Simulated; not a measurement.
# Tl2Ni3Hf, HSE06: a self-consistent calculation at fixed positions

Program: an electronic-structure code (development build), plane waves with its own PAW datasets. The cell is a known structure type with other elements put in, at an estimated volume. It was generated, and needn't be a real material.

## Input

Lengths are in Å, energies in eV and positions fractional. Keys for the starting density, mixing and convergence are left out.

```yaml
crystal:
  lattice:
    - [2.86585952, 4.963811, 0.0]
    - [-2.86585952, 4.963811, 0.0]
    - [0.0, 0.0, 3.59535104]
  atoms:
    - { symbol: Tl, position: [0.3333, 0.3334, 0.0] }
    - { symbol: Tl, position: [0.6666, 0.6667, 0.0] }
    - { symbol: Ni, position: [0.5, 0.5, 0.5] }
    - { symbol: Ni, position: [0.5, 0.0, 0.5] }
    - { symbol: Ni, position: [0.0, 0.5, 0.5] }
    - { symbol: Hf, position: [0.0, 0.0, 0.0] }
kpoints:
  mp_grid: { grid: [2, 2, 3], shift: [0, 0, 0] }
magnetization:
  spin_polarized: false
scf:
  occupations: { method: fermi_dirac }
hamiltonian:
  pseudopotentials: { kind: paw }
  xc: hse06
basis:
  ecutwfc: 420
```

## Result

The hybrid ran on the mesh above. Its free energy and density were then corrected to a 4×4×5 mesh, by adding the change that a PBE run showed between the two meshes.

- Free energy: -56126.7534 eV per cell, -9354.4589 eV per atom (its zero depends on the PAW datasets)
- Valence electrons: 106
- k-points at the start of the run: 6
- Spin: not polarised

Electrons near each atom are the smooth valence density's integral over a sphere (radii in Å: Tl 1.40, Ni 1.38, Hf 1.40). The spheres may overlap, only waves up to 11 Å⁻¹ are summed, and the values aren't ionic charges.

| Atom | Electrons |
|---|---|
| Tl 1 | 11.78 |
| Tl 2 | 11.78 |
| Ni 3 | 17.89 |
| Ni 4 | 17.88 |
| Ni 5 | 17.88 |
| Hf 6 | 23.44 |

Long-wave Fourier components of the smooth valence density, as its integral over the cell times exp(-iG·r), in electrons:

| h k l | d, Å | Re | Im |
|---|---|---|---|
| 0 1 0 | 4.964 | -4.47 | 0.00 |
| 1 0 0 | 4.964 | -4.47 | 0.00 |
| 1 1 0 | 4.964 | -4.47 | 0.00 |
| 0 0 1 | 3.595 | -9.01 | 0.00 |
| 0 1 1 | 2.912 | 23.7 | 0.00 |
| 0 1 -1 | 2.912 | 23.7 | 0.00 |
| 1 0 1 | 2.912 | 23.7 | 0.00 |
| 1 0 -1 | 2.912 | 23.7 | 0.00 |
| 1 1 1 | 2.912 | 23.7 | 0.00 |
| 1 1 -1 | 2.912 | 23.7 | 0.00 |
| 1 -1 0 | 2.866 | 16.3 | 0.01 |
| 1 2 0 | 2.866 | 16.3 | 0.00 |
| 2 1 0 | 2.866 | 16.3 | 0.00 |
| 0 2 0 | 2.482 | 46.4 | 0.00 |

This state isn't known to be the ground state.
